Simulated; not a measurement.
# NaBiCs2Cl6, CAM-B3LYP: a self-consistent calculation at fixed positions

Program: an electronic-structure code (development build), plane waves with its own PAW datasets. The cell is strained, with displaced atoms. It was generated, and needn't be a real material.

## Input

Lengths are in Å, energies in eV and positions fractional. Keys for the starting density, mixing and convergence are left out.

```yaml
crystal:
  lattice:
    - [0.09829, 5.527594, 5.443657]
    - [5.619184, -0.011341, 5.553288]
    - [5.509592, 5.527633, 0.098252]
  atoms:
    - { symbol: Na, position: [0.009353, 0.996923, 0.99737] }
    - { symbol: Bi, position: [0.520906, 0.467865, 0.519067] }
    - { symbol: Cs, position: [0.279222, 0.237833, 0.25636] }
    - { symbol: Cs, position: [0.736636, 0.75124, 0.771993] }
    - { symbol: Cl, position: [0.75762, 0.24107, 0.262494] }
    - { symbol: Cl, position: [0.245909, 0.740604, 0.270066] }
    - { symbol: Cl, position: [0.25709, 0.756816, 0.737922] }
    - { symbol: Cl, position: [0.734331, 0.242774, 0.752935] }
    - { symbol: Cl, position: [0.259034, 0.258283, 0.752137] }
    - { symbol: Cl, position: [0.730105, 0.776978, 0.216625] }
kpoints:
  mp_grid: { grid: [2, 2, 2], shift: [0, 0, 0] }
magnetization:
  spin_polarized: false
scf:
  occupations: { method: fermi_dirac }
hamiltonian:
  pseudopotentials: { kind: paw }
  xc: cam_b3lyp
basis:
  ecutwfc: 420
```

## Result

The hybrid ran on the mesh above. Its free energy and density were then corrected to a 3×3×3 mesh, by adding the change that a BLYP run showed between the two meshes.

- Free energy: -31837.3835 eV per cell, -3183.7384 eV per atom (its zero depends on the PAW datasets)
- Valence electrons: 84
- k-points at the start of the run: 8
- Spin: not polarised

Electrons near each atom are the smooth valence density's integral over a sphere (radii in Å: Na 1.40, Bi 1.40, Cs 1.40, Cl 1.28). The spheres may overlap, only waves up to 11 Å⁻¹ are summed, and the values aren't ionic charges.

| Atom | Electrons |
|---|---|
| Na 1 | 8.24 |
| Bi 2 | 12.54 |
| Cs 3 | 6.66 |
| Cs 4 | 6.66 |
| Cl 5 | 6.23 |
| Cl 6 | 6.21 |
| Cl 7 | 6.22 |
| Cl 8 | 6.27 |
| Cl 9 | 6.25 |
| Cl 10 | 6.22 |

Long-wave Fourier components of the smooth valence density, as the integral over the cell of the density times exp(-iG·r), in electrons:

| h k l | d, Å | Re | Im |
|---|---|---|---|
| 0 1 0 | 6.438 | -2.22 | -2.10 |
| 1 1 1 | 6.421 | -6.87 | 0.29 |
| 0 0 1 | 6.268 | -3.73 | 1.54 |
| 1 0 0 | 6.268 | -7.45 | 1.05 |
| 1 0 1 | 5.533 | 18.4 | -0.45 |
| 0 1 1 | 5.512 | 18.9 | 1.48 |
| 1 1 0 | 5.446 | 18.8 | 2.48 |
| 1 2 1 | 3.950 | 16.4 | 2.93 |
| 1 -1 0 | 3.909 | 15.5 | -2.75 |
| 1 1 2 | 3.901 | 15.9 | -1.62 |
| 0 1 -1 | 3.885 | 16.1 | 5.07 |
| 2 1 1 | 3.878 | 16.3 | -6.02 |
| 1 0 -1 | 3.803 | 15.9 | 1.95 |
| 0 2 1 | 3.359 | -2.19 | -1.98 |

This state isn't known to be the ground state.
